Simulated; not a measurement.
# O4BrGdSb2, PBE: a self-consistent calculation at fixed positions

Program: an electronic-structure code (development build), plane waves with its own PAW datasets. The cell is a known structure type with other elements put in, at an estimated volume. It was generated, and needn't be a real material.

## Input

Lengths are in Å, energies in eV and positions fractional. Keys for the starting density, mixing and convergence are left out.

```yaml
crystal:
  lattice:
    - [3.81869196, 0.0, 0.0]
    - [0.0, 3.81869196, 0.0]
    - [0.0, 0.0, 8.99046249]
  atoms:
    - { symbol: O, position: [0.5, 0.0, 0.847] }
    - { symbol: O, position: [0.0, 0.5, 0.847] }
    - { symbol: O, position: [0.5, 0.0, 0.153] }
    - { symbol: O, position: [0.0, 0.5, 0.153] }
    - { symbol: Br, position: [0.0, 0.0, 0.5] }
    - { symbol: Gd, position: [0.0, 0.0, 0.0] }
    - { symbol: Sb, position: [0.5, 0.5, 0.7265] }
    - { symbol: Sb, position: [0.5, 0.5, 0.2735] }
kpoints:
  mp_grid: { grid: [5, 5, 2], shift: [0.0, 0.0, 0.0] }
magnetization:
  spin_polarized: true
scf:
  occupations: { method: fermi_dirac }
hamiltonian:
  pseudopotentials: { kind: paw }
  xc: pbe
basis:
  ecutwfc: 420
```

## Result

- Free energy: -27359.5086 eV per cell, -3419.9386 eV per atom (its zero depends on the PAW datasets)
- Energy extrapolated to zero smearing: -27359.5079 eV per cell
- Valence electrons: 79
- k-points at the start of the run: 12
- Spin: collinear
- Total spin moment of the cell: about 7.0 μB

Electrons near each atom are the smooth valence density's integral over a sphere (radii in Å: O 0.95, Br 1.40, Gd 1.40, Sb 1.40). The spheres may overlap, only waves up to 11 Å⁻¹ are summed, and the values aren't ionic charges. The spin moments are the program's own, from other spheres that don't overlap.

| Atom | Electrons | Spin moment, μB |
|---|---|---|
| O 1 | 5.71 | 0.01 |
| O 2 | 5.71 | 0.01 |
| O 3 | 5.71 | 0.01 |
| O 4 | 5.71 | 0.01 |
| Br 5 | 6.06 | 0.00 |
| Gd 6 | 15.88 | 6.81 |
| Sb 7 | 12.95 | 0.00 |
| Sb 8 | 12.95 | 0.00 |

Long-wave Fourier components of the smooth valence density, as the integral over the cell of the density times exp(-iG·r), in electrons:

| h k l | d, Å | Re | Im |
|---|---|---|---|
| 0 0 1 | 8.991 | 19.5 | 0.00 |
| 0 0 2 | 4.495 | -10.5 | 0.00 |
| 0 1 0 | 3.819 | -4.05 | 0.00 |
| 1 0 0 | 3.819 | -4.05 | 0.00 |
| 0 1 1 | 3.515 | 11.2 | 0.00 |
| 0 1 -1 | 3.515 | 11.2 | 0.00 |
| 1 0 1 | 3.515 | 11.2 | 0.00 |
| 1 0 -1 | 3.515 | 11.2 | 0.00 |
| 0 0 3 | 2.997 | -2.30 | 0.00 |
| 0 1 2 | 2.910 | 29.3 | 0.00 |
| 0 1 -2 | 2.910 | 29.3 | 0.00 |
| 1 0 2 | 2.910 | 29.3 | 0.00 |
| 1 0 -2 | 2.910 | 29.3 | 0.00 |
| 1 1 0 | 2.700 | 11.1 | 0.00 |

This state isn't known to be the ground state.
